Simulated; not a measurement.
# Mn4Co2C4, r2SCAN: a self-consistent calculation at fixed positions

Program: an electronic-structure code (development build), plane waves with its own PAW datasets. The cell is a known structure type with other elements put in, at an estimated volume. It was generated, and needn't be a real material.

## Input

Lengths are in Å, energies in eV and positions fractional. Keys for the starting density, mixing and convergence are left out.

```yaml
crystal:
  lattice:
    - [2.82132093, 0.0, 0.0]
    - [1.41066047, -4.58884829, 0.0]
    - [0.0, 0.0, -6.91885939]
  atoms:
    - { symbol: Mn, position: [0.142, 0.716, 0.931] }
    - { symbol: Mn, position: [0.858, 0.284, 0.431] }
    - { symbol: Mn, position: [0.858, 0.284, 0.069] }
    - { symbol: Mn, position: [0.142, 0.716, 0.569] }
    - { symbol: Co, position: [0.406, 0.188, 0.75] }
    - { symbol: Co, position: [0.594, 0.812, 0.25] }
    - { symbol: C, position: [0.755, 0.49, 0.75] }
    - { symbol: C, position: [0.245, 0.51, 0.25] }
    - { symbol: C, position: [0.5, 0.0, 0.0] }
    - { symbol: C, position: [0.5, 0.0, 0.5] }
kpoints:
  mp_grid: { grid: [7, 4, 3], shift: [0.5, 0.0, 0.0] }
magnetization:
  spin_polarized: false
scf:
  occupations: { method: fermi_dirac, width: 0.0975 }
  lower_state_search: "off"
hamiltonian:
  pseudopotentials: { kind: paw }
  xc: r2scan
basis:
  ecutwfc: 500
```

## Result

- Free energy: -26881.4319 eV per cell, -2688.1432 eV per atom (its zero depends on the PAW datasets)
- Energy extrapolated to zero smearing: -26881.2196 eV per cell
- Valence electrons: 110
- k-points at the start of the run: 30
- Spin: not polarised

Electrons near each atom are the smooth valence density's integral over a sphere (radii in Å: Mn 1.40, Co 1.39, C 1.06). The spheres may overlap, only waves up to 11 Å⁻¹ are summed, and the values aren't ionic charges.

| Atom | Electrons |
|---|---|
| Mn 1 | 15.31 |
| Mn 2 | 15.31 |
| Mn 3 | 15.31 |
| Mn 4 | 15.31 |
| Co 5 | 17.63 |
| Co 6 | 17.63 |
| C 7 | 3.82 |
| C 8 | 3.82 |
| C 9 | 4.13 |
| C 10 | 4.13 |

Long-wave Fourier components of the smooth valence density, as its integral over the cell times exp(-iG·r), in electrons:

| h k l | d, Å | Re | Im |
|---|---|---|---|
| 0 1 0 | 4.589 | 0.58 | 0.00 |
| 0 1 1 | 3.824 | 6.80 | 0.00 |
| 0 1 -1 | 3.824 | -6.80 | 0.00 |
| 0 0 2 | 3.459 | 2.24 | 0.00 |
| 0 1 2 | 2.762 | -6.12 | 0.00 |
| 0 1 -2 | 2.762 | -6.12 | 0.00 |
| 1 0 0 | 2.697 | 0.57 | 0.00 |
| 1 1 0 | 2.697 | 0.57 | 0.00 |
| 1 0 1 | 2.513 | 21.1 | 0.00 |
| 1 0 -1 | 2.513 | -21.1 | 0.00 |
| 1 1 1 | 2.513 | -21.1 | 0.00 |
| 1 1 -1 | 2.513 | 21.1 | 0.00 |
| 0 2 0 | 2.294 | -40.0 | 0.00 |
| 0 2 1 | 2.178 | 19.7 | 0.00 |

This state isn't known to be the ground state.
